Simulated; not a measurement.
# GdPd3B, PBE: a self-consistent calculation at fixed positions

Program: an electronic-structure code (development build), plane waves with its own PAW datasets. The cell matches entry 1511166 of the Crystallography Open Database, at 1.039 times its volume per atom.

## Input

Lengths are in Å, energies in eV and positions fractional. Keys for the starting density, mixing and convergence are left out.

```yaml
crystal:
  lattice:
    - [4.198945, 0.0, 0.0]
    - [0.0, 4.198945, 0.0]
    - [0.0, 0.0, 4.198945]
  atoms:
    - { symbol: Gd, position: [0.0, 0.0, 0.0] }
    - { symbol: Pd, position: [0.0, 0.5, 0.5] }
    - { symbol: Pd, position: [0.5, 0.0, 0.5] }
    - { symbol: Pd, position: [0.5, 0.5, 0.0] }
    - { symbol: B, position: [0.5, 0.5, 0.5] }
kpoints:
  mp_grid: { grid: [4, 4, 4], shift: [0.5, 0.5, 0.5] }
magnetization:
  spin_polarized: false
scf:
  occupations: { method: fermi_dirac }
  lower_state_search: "off"
hamiltonian:
  pseudopotentials: { kind: paw }
  xc: pbe
basis:
  ecutwfc: 420
```

## Result

- Free energy: -30402.2044 eV per cell, -6080.4409 eV per atom (its zero depends on the PAW datasets)
- Energy extrapolated to zero smearing: -30401.7315 eV per cell
- Valence electrons: 75
- k-points at the start of the run: 4
- Spin: not polarised

Electrons near each atom are the smooth valence density's integral over a sphere (radii in Å: Gd 1.40, Pd 1.40, B 1.15). The spheres may overlap, only waves up to 11 Å⁻¹ are summed, and the values aren't ionic charges.

| Atom | Electrons |
|---|---|
| Gd 1 | 15.98 |
| Pd 2 | 17.60 |
| Pd 3 | 17.60 |
| Pd 4 | 17.60 |
| B 5 | 3.32 |

Long-wave Fourier components of the smooth valence density, as its integral over the cell times exp(-iG·r), in electrons:

| h k l | d, Å | Re | Im |
|---|---|---|---|
| 0 0 1 | 4.199 | -2.99 | 0.00 |
| 0 1 0 | 4.199 | -2.99 | 0.00 |
| 1 0 0 | 4.199 | -2.99 | 0.00 |
| 0 1 1 | 2.969 | 0.21 | 0.00 |
| 0 1 -1 | 2.969 | 0.21 | 0.00 |
| 1 0 1 | 2.969 | 0.21 | 0.00 |
| 1 0 -1 | 2.969 | 0.21 | 0.00 |
| 1 1 0 | 2.969 | 0.21 | 0.00 |
| 1 -1 0 | 2.969 | 0.21 | 0.00 |
| 1 1 1 | 2.424 | 36.1 | 0.00 |
| 1 1 -1 | 2.424 | 36.1 | 0.00 |
| 1 -1 1 | 2.424 | 36.1 | 0.00 |
| 1 -1 -1 | 2.424 | 36.1 | 0.00 |
| 0 0 2 | 2.099 | 31.4 | 0.00 |

This state isn't known to be the ground state.
